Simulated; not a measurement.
# Rh3SiTb, PBE: a self-consistent calculation at fixed positions

Program: an electronic-structure code (development build), plane waves with its own PAW datasets. The cell is a known structure type with other elements put in, then strained and with its atoms displaced. It was generated, and needn't be a real material.

## Input

Lengths are in Å, energies in eV and positions fractional. Keys for the starting density, mixing and convergence are left out.

```yaml
crystal:
  lattice:
    - [4.463544, 0.003965, -0.003828]
    - [0.003965, 4.433259, 0.004684]
    - [-0.003828, 0.004684, 4.440174]
  atoms:
    - { symbol: Rh, position: [0.002903, 0.482103, 0.467289] }
    - { symbol: Rh, position: [0.52467, 0.998079, 0.504578] }
    - { symbol: Rh, position: [0.467533, 0.503201, 0.004426] }
    - { symbol: Si, position: [0.520871, 0.508506, 0.524514] }
    - { symbol: Tb, position: [0.991718, 0.01508, 0.998929] }
kpoints:
  mp_grid: { grid: [4, 4, 4], shift: [0.5, 0.5, 0.0] }
magnetization:
  spin_polarized: false
scf:
  occupations: { method: fermi_dirac }
  lower_state_search: "off"
hamiltonian:
  pseudopotentials: { kind: paw }
  xc: pbe
basis:
  ecutwfc: 420
```

## Result

- Free energy: -29785.7086 eV per cell, -5957.1417 eV per atom (its zero depends on the PAW datasets)
- Energy extrapolated to zero smearing: -29785.2342 eV per cell
- Valence electrons: 74
- k-points at the start of the run: 32
- Spin: not polarised

Electrons near each atom are the smooth valence density's integral over a sphere (radii in Å: Rh 1.40, Si 1.40, Tb 1.40). The spheres may overlap, only waves up to 11 Å⁻¹ are summed, and the values aren't ionic charges.

| Atom | Electrons |
|---|---|
| Rh 1 | 16.42 |
| Rh 2 | 16.44 |
| Rh 3 | 16.44 |
| Si 4 | 4.99 |
| Tb 5 | 16.80 |

Long-wave Fourier components of the smooth valence density, as its integral over the cell times exp(-iG·r), in electrons:

| h k l | d, Å | Re | Im |
|---|---|---|---|
| 1 0 0 | 4.463 | -0.77 | 0.17 |
| 0 0 1 | 4.440 | -0.89 | -2.31 |
| 0 1 0 | 4.433 | -1.17 | -2.36 |
| 1 0 -1 | 3.151 | 2.55 | -0.91 |
| 1 1 0 | 3.148 | 2.03 | 1.79 |
| 1 0 1 | 3.145 | 2.18 | -5.77 |
| 1 -1 0 | 3.143 | 1.92 | 7.45 |
| 0 1 1 | 3.140 | 1.45 | 2.84 |
| 0 1 -1 | 3.134 | 1.96 | -2.65 |
| 1 1 1 | 2.568 | 36.6 | 2.47 |
| 1 -1 -1 | 2.568 | 36.2 | -0.66 |
| 1 1 -1 | 2.568 | 36.9 | -0.61 |
| 1 -1 1 | 2.562 | 36.7 | 2.41 |
| 2 0 0 | 2.232 | 31.4 | 1.27 |

This state isn't known to be the ground state.
